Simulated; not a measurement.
# HgSe, r2SCAN: a self-consistent calculation at fixed positions

Program: an electronic-structure code (development build), plane waves with its own PAW datasets. The cell is strained, with displaced atoms. It was generated, and needn't be a real material.

## Input

Lengths are in Å, energies in eV and positions fractional. Keys for the starting density, mixing and convergence are left out.

```yaml
crystal:
  lattice:
    - [0.008523, 3.037799, 3.031454]
    - [3.016969, -0.007598, 3.047575]
    - [3.020105, 3.057056, -0.010734]
  atoms:
    - { symbol: Hg, position: [0.992765, 0.027174, 0.040433] }
    - { symbol: Se, position: [0.332697, 0.250777, 0.264891] }
kpoints:
  mp_grid: { grid: [5, 5, 5], shift: [0.5, 0.0, 0.5] }
magnetization:
  spin_polarized: false
scf:
  occupations: { method: fermi_dirac, width: 0.0861 }
  lower_state_search: "off"
hamiltonian:
  pseudopotentials: { kind: paw }
  xc: r2scan
basis:
  ecutwfc: 500
```

## Result

- Free energy: -19306.0681 eV per cell, -9653.0340 eV per atom (its zero depends on the PAW datasets)
- Energy extrapolated to zero smearing: -19306.0680 eV per cell
- Valence electrons: 36
- k-points at the start of the run: 63
- Spin: not polarised

Electrons near each atom are the smooth valence density's integral over a sphere (radii in Å: Hg 1.40, Se 1.40). The spheres may overlap, only waves up to 11 Å⁻¹ are summed, and the values aren't ionic charges.

| Atom | Electrons |
|---|---|
| Hg 1 | 18.69 |
| Se 2 | 15.18 |

Long-wave Fourier components of the smooth valence density, as the integral over the cell of the density times exp(-iG·r), in electrons:

| h k l | d, Å | Re | Im |
|---|---|---|---|
| 0 0 1 | 3.519 | 12.4 | -15.4 |
| 0 1 0 | 3.514 | 13.7 | -14.3 |
| 1 1 1 | 3.503 | 19.9 | 4.53 |
| 1 0 0 | 3.490 | 8.00 | -9.71 |
| 1 0 1 | 3.051 | 3.40 | 3.73 |
| 1 1 0 | 3.045 | 3.04 | 3.94 |
| 0 1 1 | 3.014 | 0.56 | -4.12 |
| 0 1 -1 | 2.165 | 17.1 | 1.47 |
| 1 1 2 | 2.148 | 13.3 | -10.5 |
| 2 1 1 | 2.146 | 11.7 | -10.4 |
| 1 2 1 | 2.144 | 14.1 | -9.35 |
| 1 -1 0 | 2.140 | 15.7 | -2.18 |
| 1 0 -1 | 2.140 | 15.8 | -0.82 |
| 1 0 2 | 1.844 | 10.7 | 2.41 |

This state isn't known to be the ground state.
